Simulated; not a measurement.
# Nd2Rh4, PBEsol: a self-consistent calculation at fixed positions

Program: an electronic-structure code (development build), plane waves with its own PAW datasets. The cell is a known structure type with other elements put in, at an estimated volume. It was generated, and needn't be a real material.

## Input

Lengths are in Å, energies in eV and positions fractional. Keys for the starting density, mixing and convergence are left out.

```yaml
crystal:
  lattice:
    - [0.0, 3.803969, 3.803969]
    - [3.803969, 0.0, 3.803969]
    - [3.803969, 3.803969, 0.0]
  atoms:
    - { symbol: Nd, position: [0.0, 0.0, 0.0] }
    - { symbol: Nd, position: [0.25, 0.25, 0.25] }
    - { symbol: Rh, position: [0.625, 0.625, 0.625] }
    - { symbol: Rh, position: [0.125, 0.625, 0.625] }
    - { symbol: Rh, position: [0.625, 0.625, 0.125] }
    - { symbol: Rh, position: [0.625, 0.125, 0.625] }
kpoints:
  mp_grid: { grid: [4, 4, 4], shift: [0.0, 0.0, 0.0] }
magnetization:
  spin_polarized: false
scf:
  occupations: { method: fermi_dirac }
  lower_state_search: "off"
hamiltonian:
  pseudopotentials: { kind: paw }
  xc: pbesol
basis:
  ecutwfc: 420
```

## Result

- Free energy: -39827.6325 eV per cell, -6637.9388 eV per atom (its zero depends on the PAW datasets)
- Energy extrapolated to zero smearing: -39827.1197 eV per cell
- Valence electrons: 96
- k-points at the start of the run: 8
- Spin: not polarised

Electrons near each atom are the smooth valence density's integral over a sphere (radii in Å: Nd 1.40, Rh 1.40). The spheres may overlap, only waves up to 11 Å⁻¹ are summed, and the values aren't ionic charges.

| Atom | Electrons |
|---|---|
| Nd 1 | 11.63 |
| Nd 2 | 11.63 |
| Rh 3 | 16.32 |
| Rh 4 | 16.32 |
| Rh 5 | 16.32 |
| Rh 6 | 16.32 |

Long-wave Fourier components of the smooth valence density, as the integral over the cell of the density times exp(-iG·r), in electrons:

| h k l | d, Å | Re | Im |
|---|---|---|---|
| 0 0 1 | 4.392 | -9.71 | 9.71 |
| 0 1 0 | 4.392 | -9.71 | 9.71 |
| 1 0 0 | 4.392 | -9.71 | 9.71 |
| 1 1 1 | 4.392 | -9.71 | -9.71 |
| 0 1 -1 | 2.690 | 11.1 | 0.00 |
| 1 0 -1 | 2.690 | 11.1 | 0.00 |
| 1 1 2 | 2.690 | 11.1 | 0.00 |
| 1 2 1 | 2.690 | 11.1 | 0.00 |
| 1 -1 0 | 2.690 | 11.1 | 0.00 |
| 2 1 1 | 2.690 | 11.1 | 0.00 |
| 0 1 2 | 2.294 | 15.7 | 15.7 |
| 0 2 1 | 2.294 | 15.7 | 15.7 |
| 1 0 2 | 2.294 | 15.7 | 15.7 |
| 1 1 -1 | 2.294 | 15.7 | -15.7 |

This state isn't known to be the ground state. Spin polarisation was switched off, and a magnetic state may lie much lower.
